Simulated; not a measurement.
# Re4Nd2, PBEsol: a self-consistent calculation at fixed positions

Program: an electronic-structure code (development build), plane waves with its own PAW datasets. The cell is a known structure type with other elements put in, at an estimated volume. It was generated, and needn't be a real material.

## Input

Lengths are in Å, energies in eV and positions fractional. Keys for the starting density, mixing and convergence are left out.

```yaml
crystal:
  lattice:
    - [0.0, 3.993676, 3.993676]
    - [3.993676, 0.0, 3.993676]
    - [3.993676, 3.993676, 0.0]
  atoms:
    - { symbol: Re, position: [0.625, 0.625, 0.625] }
    - { symbol: Re, position: [0.125, 0.625, 0.625] }
    - { symbol: Re, position: [0.625, 0.625, 0.125] }
    - { symbol: Re, position: [0.625, 0.125, 0.625] }
    - { symbol: Nd, position: [0.0, 0.0, 0.0] }
    - { symbol: Nd, position: [0.25, 0.25, 0.25] }
kpoints:
  mp_grid: { grid: [4, 4, 4], shift: [0.0, 0.0, 0.0] }
magnetization:
  spin_polarized: false
scf:
  occupations: { method: fermi_dirac }
  lower_state_search: "off"
hamiltonian:
  pseudopotentials: { kind: paw }
  xc: pbesol
basis:
  ecutwfc: 420
```

## Result

- Free energy: -57416.5656 eV per cell, -9569.4276 eV per atom (its zero depends on the PAW datasets)
- Energy extrapolated to zero smearing: -57416.0210 eV per cell
- Valence electrons: 88
- k-points at the start of the run: 8
- Spin: not polarised

Electrons near each atom are the smooth valence density's integral over a sphere (radii in Å: Re 1.40, Nd 1.40). The spheres may overlap, only waves up to 11 Å⁻¹ are summed, and the values aren't ionic charges.

| Atom | Electrons |
|---|---|
| Re 1 | 13.48 |
| Re 2 | 13.48 |
| Re 3 | 13.48 |
| Re 4 | 13.48 |
| Nd 5 | 11.55 |
| Nd 6 | 11.55 |

Long-wave Fourier components of the smooth valence density, as its integral over the cell times exp(-iG·r), in electrons:

| h k l | d, Å | Re | Im |
|---|---|---|---|
| 0 0 1 | 4.612 | -6.38 | 6.38 |
| 0 1 0 | 4.612 | -6.38 | 6.38 |
| 1 0 0 | 4.612 | -6.38 | 6.38 |
| 1 1 1 | 4.612 | -6.38 | -6.38 |
| 0 1 -1 | 2.824 | 11.9 | 0.00 |
| 1 0 -1 | 2.824 | 11.9 | 0.00 |
| 1 1 2 | 2.824 | 11.9 | 0.00 |
| 1 2 1 | 2.824 | 11.9 | 0.00 |
| 1 -1 0 | 2.824 | 11.9 | 0.00 |
| 2 1 1 | 2.824 | 11.9 | 0.00 |
| 0 1 2 | 2.408 | 13.4 | 13.4 |
| 0 2 1 | 2.408 | 13.4 | 13.4 |
| 1 0 2 | 2.408 | 13.4 | 13.4 |
| 1 1 -1 | 2.408 | 13.4 | -13.4 |

This state isn't known to be the ground state.
